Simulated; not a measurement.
# CuZr2Sb3, HSE06: a self-consistent calculation at fixed positions

Program: an electronic-structure code (development build), plane waves with its own PAW datasets. The cell is strained, with displaced atoms. It was generated, and needn't be a real material.

## Input

Lengths are in Å, energies in eV and positions fractional. Keys for the starting density, mixing and convergence are left out.

```yaml
crystal:
  lattice:
    - [3.908923, -0.031295, -0.003406]
    - [-0.031295, 3.937848, 0.02022]
    - [-0.007519, 0.044629, 8.806472]
  atoms:
    - { symbol: Cu, position: [0.879347, 0.996396, 0.023333], spin: 1.0 }
    - { symbol: Zr, position: [0.913201, 0.48339, 0.753531] }
    - { symbol: Zr, position: [0.475507, 0.947702, 0.307748] }
    - { symbol: Sb, position: [0.494248, 0.588268, 0.006564] }
    - { symbol: Sb, position: [0.034964, 0.508026, 0.382625] }
    - { symbol: Sb, position: [0.482331, 0.103324, 0.587758] }
kpoints:
  mp_grid: { grid: [3, 3, 1], shift: [0, 0, 0] }
magnetization:
  spin_polarized: true
scf:
  occupations: { method: cold, width: 0.0413 }
hamiltonian:
  pseudopotentials: { kind: paw }
  xc: hse06
basis:
  ecutwfc: 420
```

## Result

The hybrid ran on the mesh above. Its free energy and density were then corrected to a 5×5×2 mesh, by adding the change that a PBE run showed between the two meshes.

- Free energy: -34462.0698 eV per cell, -5743.6783 eV per atom (its zero depends on the PAW datasets)
- Valence electrons: 88
- k-points at the start of the run: 5
- Spin: collinear
- Total spin moment of the cell: about 0.7 μB

Electrons near each atom are the smooth valence density's integral over a sphere (radii in Å: Cu 1.40, Zr 1.40, Sb 1.40). The spheres may overlap, only waves up to 11 Å⁻¹ are summed, and the values aren't ionic charges. The spin moments are the program's own, from other spheres that don't overlap.

| Atom | Electrons | Spin moment, μB |
|---|---|---|
| Cu 1 | 18.73 | 0.04 |
| Zr 2 | 9.92 | 0.20 |
| Zr 3 | 10.26 | 0.11 |
| Sb 4 | 13.34 | 0.01 |
| Sb 5 | 13.40 | -0.01 |
| Sb 6 | 13.40 | -0.02 |

Long-wave Fourier components of the smooth valence density, as its integral over the cell times exp(-iG·r), in electrons:

| h k l | d, Å | Re | Im |
|---|---|---|---|
| 0 0 1 | 8.806 | 6.25 | -4.63 |
| 0 0 2 | 4.403 | 19.1 | 1.37 |
| 0 1 0 | 3.937 | 4.51 | 1.80 |
| 1 0 0 | 3.909 | -0.36 | 9.98 |
| 0 1 1 | 3.608 | 11.7 | 5.67 |
| 0 1 -1 | 3.581 | -1.89 | 13.8 |
| 1 0 -1 | 3.575 | 9.05 | 14.1 |
| 1 0 1 | 3.570 | 1.02 | 12.7 |
| 0 1 2 | 2.950 | 4.45 | -13.3 |
| 0 0 3 | 2.935 | 32.4 | -8.56 |
| 1 0 -2 | 2.925 | -6.78 | -3.99 |
| 1 0 2 | 2.921 | 2.10 | 16.6 |
| 0 1 -2 | 2.920 | 16.4 | 16.8 |
| 1 -1 0 | 2.796 | -7.07 | 8.41 |

This state isn't known to be the ground state.
